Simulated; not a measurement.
# Ag6K2Se4, r2SCAN: a self-consistent calculation at fixed positions

Program: an electronic-structure code (development build), plane waves with its own PAW datasets. The cell is strained, with displaced atoms. It was generated, and needn't be a real material.

## Input

Lengths are in Å, energies in eV and positions fractional. Keys for the starting density, mixing and convergence are left out.

```yaml
crystal:
  lattice:
    - [-0.075097, 4.472007, -0.000231]
    - [8.292077, -2.378266, 0.136532]
    - [3.624978, -0.064295, -8.38121]
  atoms:
    - { symbol: Ag, position: [0.661107, 0.387958, 0.566586] }
    - { symbol: Ag, position: [0.364275, 0.643806, 0.448703] }
    - { symbol: K, position: [0.114122, 0.303554, 0.921514] }
    - { symbol: K, position: [0.864822, 0.784261, 0.018003] }
    - { symbol: Ag, position: [0.600076, 0.197556, 0.338413] }
    - { symbol: Ag, position: [0.414506, 0.856666, 0.603499] }
    - { symbol: Se, position: [0.446872, 0.996995, 0.810392] }
    - { symbol: Se, position: [0.493796, 0.949709, 0.221649] }
    - { symbol: Se, position: [0.19596, 0.41114, 0.295086] }
    - { symbol: Se, position: [0.840943, 0.611217, 0.705649] }
    - { symbol: Ag, position: [0.071737, 0.128421, 0.599424] }
    - { symbol: Ag, position: [0.960638, 0.882142, 0.429406] }
kpoints:
  mp_grid: { grid: [4, 3, 2], shift: [0.5, 0.5, 0.0] }
magnetization:
  spin_polarized: false
scf:
  occupations: { method: gaussian, width: 0.2315 }
  lower_state_search: "off"
hamiltonian:
  pseudopotentials: { kind: paw }
  xc: r2scan
basis:
  ecutwfc: 500
```

## Result

- Free energy: -70626.1049 eV per cell, -5885.5087 eV per atom (its zero depends on the PAW datasets)
- Energy extrapolated to zero smearing: -70626.1041 eV per cell
- Valence electrons: 196
- k-points at the start of the run: 12
- Spin: not polarised

Electrons near each atom are the smooth valence density's integral over a sphere (radii in Å: Ag 1.40, K 1.40, Se 1.40). The spheres may overlap, only waves up to 11 Å⁻¹ are summed, and the values aren't ionic charges.

| Atom | Electrons |
|---|---|
| Ag 1 | 17.97 |
| Ag 2 | 18.08 |
| K 3 | 7.81 |
| K 4 | 7.85 |
| Ag 5 | 17.99 |
| Ag 6 | 18.16 |
| Se 7 | 15.01 |
| Se 8 | 15.00 |
| Se 9 | 14.91 |
| Se 10 | 15.00 |
| Ag 11 | 17.95 |
| Ag 12 | 18.08 |

Long-wave Fourier components of the smooth valence density, as its integral over the cell times exp(-iG·r), in electrons:

| h k l | d, Å | Re | Im |
|---|---|---|---|
| 0 0 1 | 8.440 | -72.7 | 2.12 |
| 0 1 0 | 7.628 | 21.8 | 5.68 |
| 0 1 1 | 7.185 | -5.66 | -2.69 |
| 0 1 -1 | 4.818 | 11.8 | -4.32 |
| 0 1 2 | 4.489 | -0.27 | 12.3 |
| 1 -1 0 | 4.326 | -16.7 | -3.24 |
| 1 0 0 | 4.254 | -20.0 | -5.80 |
| 0 0 2 | 4.220 | 0.01 | 2.62 |
| 0 2 1 | 4.114 | 20.5 | 6.03 |
| 1 -1 -1 | 4.032 | -23.8 | -1.34 |
| 1 0 1 | 3.971 | 0.29 | 11.9 |
| 0 2 0 | 3.814 | 4.80 | 18.4 |
| 1 -1 1 | 3.690 | 19.8 | 7.57 |
| 1 0 -1 | 3.647 | 14.1 | -6.98 |

This state isn't known to be the ground state.
